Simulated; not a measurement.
# Pb2V2O6, r2SCAN +U: a self-consistent calculation at fixed positions

Program: an electronic-structure code (development build), plane waves with its own PAW datasets. The cell matches entry 4004043 of the Crystallography Open Database, at 1.008 times its volume per atom.

## Input

Lengths are in Å, energies in eV and positions fractional. Keys for the starting density, mixing and convergence are left out.

```yaml
crystal:
  lattice:
    - [3.81676065, 0.0, 4.70997574]
    - [0.0, 3.81676065, 0.0]
    - [3.81676065, 0.0, -4.70997574]
  atoms:
    - { symbol: Pb, position: [0.0, 0.0, 0.0] }
    - { symbol: Pb, position: [0.5, 0.0, 0.5] }
    - { symbol: V, position: [0.0337, 0.5, 0.4663], spin: 2.0 }
    - { symbol: V, position: [0.5337, 0.5, 0.9663], spin: -2.0 }
    - { symbol: O, position: [0.3551, 0.5, 0.1449] }
    - { symbol: O, position: [0.8551, 0.5, 0.6449] }
    - { symbol: O, position: [0.09575, 0.0, 0.40425] }
    - { symbol: O, position: [0.59575, 0.0, 0.90425] }
    - { symbol: O, position: [0.34575, 0.5, 0.65425] }
    - { symbol: O, position: [0.84575, 0.5, 0.15425] }
kpoints:
  mp_grid: { grid: [3, 5, 3], shift: [0.0, 0.0, 0.0] }
magnetization:
  spin_polarized: true
scf:
  occupations: { method: fermi_dirac }
hamiltonian:
  pseudopotentials: { kind: paw }
  xc: r2scan
  hubbard: { projectors: atomic, sites: [{ species: V, l: d, u_eff: 3.6 }] }
basis:
  ecutwfc: 500
```

## Result

- Free energy: -33085.6192 eV per cell, -3308.5619 eV per atom (its zero depends on the PAW datasets)
- Energy extrapolated to zero smearing: -33085.6191 eV per cell
- Valence electrons: 90
- k-points at the start of the run: 12
- Spin: collinear
- Total spin moment of the cell: about 0.0 μB

Electrons near each atom are the smooth valence density's integral over a sphere (radii in Å: Pb 1.40, V 1.40, O 0.95). The spheres may overlap, only waves up to 11 Å⁻¹ are summed, and the values aren't ionic charges. The spin moments are the program's own, from other spheres that don't overlap.

| Atom | Electrons | Spin moment, μB |
|---|---|---|
| Pb 1 | 11.90 | 0.00 |
| Pb 2 | 11.90 | 0.00 |
| V 3 | 13.22 | 0.81 |
| V 4 | 13.22 | -0.81 |
| O 5 | 5.70 | 0.13 |
| O 6 | 5.70 | -0.13 |
| O 7 | 5.74 | -0.02 |
| O 8 | 5.74 | 0.02 |
| O 9 | 5.74 | 0.00 |
| O 10 | 5.74 | 0.00 |

Long-wave Fourier components of the smooth valence density, as its integral over the cell times exp(-iG·r), in electrons:

| h k l | d, Å | Re | Im |
|---|---|---|---|
| 1 0 -1 | 4.710 | -3.32 | 18.2 |
| 0 1 0 | 3.817 | -10.5 | 0.00 |
| 1 0 1 | 3.817 | -10.5 | 0.00 |
| 0 0 2 | 2.965 | 27.4 | -1.95 |
| 1 1 -1 | 2.965 | 27.4 | 1.95 |
| 1 -1 -1 | 2.965 | 27.4 | 1.95 |
| 2 0 0 | 2.965 | 27.4 | 1.95 |
| 1 1 1 | 2.699 | 19.9 | 0.00 |
| 1 -1 1 | 2.699 | 19.9 | 0.00 |
| 2 0 -2 | 2.355 | 2.59 | -23.9 |
| 0 1 2 | 2.342 | 5.97 | 15.6 |
| 0 1 -2 | 2.342 | 5.97 | -15.6 |
| 2 1 0 | 2.342 | 5.97 | -15.6 |
| 2 -1 0 | 2.342 | 5.97 | -15.6 |

This state isn't known to be the ground state.
